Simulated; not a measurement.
# C3Mo2Ho2, r2SCAN: a self-consistent calculation at fixed positions

Program: an electronic-structure code (development build), plane waves with its own PAW datasets. The cell is strained, with displaced atoms. It was generated, and needn't be a real material.

## Input

Lengths are in Å, energies in eV and positions fractional. Keys for the starting density, mixing and convergence are left out.

```yaml
crystal:
  lattice:
    - [-0.005254, 3.39519, 0.004546]
    - [5.940329, -1.706786, 0.022817]
    - [2.108149, -0.010505, -5.309315]
  atoms:
    - { symbol: C, position: [0.739016, 0.506607, 0.72163] }
    - { symbol: C, position: [0.246522, 0.495588, 0.272087] }
    - { symbol: C, position: [0.006891, 0.996284, 0.000792] }
    - { symbol: Mo, position: [0.14607, 0.295978, 0.669616] }
    - { symbol: Mo, position: [0.853118, 0.69442, 0.330994] }
    - { symbol: Ho, position: [0.385825, 0.775743, 0.834259] }
    - { symbol: Ho, position: [0.607157, 0.212942, 0.168966] }
kpoints:
  mp_grid: { grid: [6, 3, 4], shift: [0.5, 0.5, 0.5] }
magnetization:
  spin_polarized: false
scf:
  occupations: { method: fermi_dirac }
  lower_state_search: standard
hamiltonian:
  pseudopotentials: { kind: paw }
  xc: r2scan
basis:
  ecutwfc: 500
```

## Result

- Free energy: -33348.1490 eV per cell, -4764.0213 eV per atom (its zero depends on the PAW datasets)
- Energy extrapolated to zero smearing: -33347.7972 eV per cell
- Valence electrons: 82
- k-points at the start of the run: 36
- Spin: not polarised

Electrons near each atom are the smooth valence density's integral over a sphere (radii in Å: C 1.06, Mo 1.40, Ho 1.40). The spheres may overlap, only waves up to 11 Å⁻¹ are summed, and the values aren't ionic charges.

| Atom | Electrons |
|---|---|
| C 1 | 3.83 |
| C 2 | 3.84 |
| C 3 | 3.87 |
| Mo 4 | 12.84 |
| Mo 5 | 12.90 |
| Ho 6 | 19.00 |
| Ho 7 | 18.98 |

Long-wave Fourier components of the smooth valence density, as the integral over the cell of the density times exp(-iG·r), in electrons:

| h k l | d, Å | Re | Im |
|---|---|---|---|
| 0 1 0 | 5.528 | -3.63 | 0.16 |
| 0 0 1 | 5.318 | 9.10 | -0.19 |
| 0 1 1 | 4.809 | -0.54 | 0.02 |
| 0 1 -1 | 3.280 | 19.4 | 0.93 |
| 1 -1 0 | 3.247 | -9.83 | -0.13 |
| 1 0 0 | 3.244 | -9.27 | -0.59 |
| 0 2 1 | 2.929 | -21.1 | -1.31 |
| 1 -1 -1 | 2.918 | 8.49 | -0.47 |
| 1 0 1 | 2.908 | 8.32 | -0.36 |
| 0 1 2 | 2.834 | -27.1 | -0.45 |
| 0 2 0 | 2.764 | -28.1 | -2.32 |
| 0 0 2 | 2.659 | -21.4 | 0.10 |
| 1 0 -1 | 2.649 | -30.2 | -0.78 |
| 1 -1 1 | 2.645 | -30.2 | 1.10 |

This state isn't known to be the ground state. Spin polarisation was switched off, and a magnetic state may lie much lower.
